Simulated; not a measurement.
# Tm4InGe4Ni2, PBE: a self-consistent calculation at fixed positions

Program: an electronic-structure code (development build), plane waves with its own PAW datasets. The cell is a slab in vacuum. It was generated, and needn't be a real material.

## Input

Lengths are in Å, energies in eV and positions fractional. Keys for the starting density, mixing and convergence are left out.

```yaml
crystal:
  lattice:
    - [6.508134, 0.0, 0.0]
    - [0.323709, 4.316038, 0.0]
    - [0.0, 0.0, 18.784822]
  atoms:
    - { symbol: Tm, position: [0.665876, 0.921426, 0.298689] }
    - { symbol: Tm, position: [0.652965, 0.522093, 0.044307] }
    - { symbol: Tm, position: [0.155858, 0.940807, 0.249317] }
    - { symbol: Tm, position: [0.148137, 0.489516, 0.097318] }
    - { symbol: In, position: [0.337395, 0.400494, 0.374498] }
    - { symbol: Ge, position: [0.862989, 0.986325, 0.135156] }
    - { symbol: Ge, position: [0.45126, 0.444199, 0.215173] }
    - { symbol: Ge, position: [0.359916, 0.004017, 0.027386] }
    - { symbol: Ge, position: [0.952833, 0.43218, 0.321067] }
    - { symbol: Ni, position: [0.496449, 0.975103, 0.145892] }
    - { symbol: Ni, position: [0.817544, 0.464345, 0.199112] }
kpoints:
  mp_grid: { grid: [3, 4, 1], shift: [0.5, 0.5, 0.0] }
magnetization:
  spin_polarized: false
scf:
  occupations: { method: fermi_dirac }
  lower_state_search: "off"
hamiltonian:
  pseudopotentials: { kind: paw }
  xc: pbe
basis:
  ecutwfc: 420
```

## Result

- Free energy: -86105.5959 eV per cell, -7827.7814 eV per atom (its zero depends on the PAW datasets)
- Energy extrapolated to zero smearing: -86104.8373 eV per cell
- Valence electrons: 197
- k-points at the start of the run: 6
- Spin: not polarised

Electrons near each atom are the smooth valence density's integral over a sphere (radii in Å: Tm 1.40, In 1.40, Ge 1.40, Ni 1.38). The spheres may overlap, only waves up to 11 Å⁻¹ are summed, and the values aren't ionic charges.

| Atom | Electrons |
|---|---|
| Tm 1 | 20.93 |
| Tm 2 | 20.92 |
| Tm 3 | 20.96 |
| Tm 4 | 20.94 |
| In 5 | 11.40 |
| Ge 6 | 13.13 |
| Ge 7 | 13.11 |
| Ge 8 | 12.99 |
| Ge 9 | 13.07 |
| Ni 10 | 17.77 |
| Ni 11 | 17.80 |

Long-wave Fourier components of the smooth valence density, as its integral over the cell times exp(-iG·r), in electrons:

| h k l | d, Å | Re | Im |
|---|---|---|---|
| 0 0 1 | 18.785 | 60.9 | -143 |
| 0 0 2 | 9.392 | -42.0 | -47.9 |
| 1 0 0 | 6.490 | -14.0 | 5.89 |
| 0 0 3 | 6.262 | 8.37 | -7.13 |
| 1 0 1 | 6.134 | -4.78 | 4.09 |
| 1 0 -1 | 6.134 | -20.1 | 1.16 |
| 1 0 2 | 5.339 | -11.9 | -6.02 |
| 1 0 -2 | 5.339 | -17.9 | -14.1 |
| 0 0 4 | 4.696 | 2.80 | -31.2 |
| 1 0 3 | 4.506 | -16.6 | 8.69 |
| 1 0 -3 | 4.506 | 1.51 | -8.21 |
| 0 1 0 | 4.316 | -9.06 | 2.26 |
| 0 1 1 | 4.206 | -4.05 | 4.69 |
| 0 1 -1 | 4.206 | -8.79 | 4.79 |

This state isn't known to be the ground state.
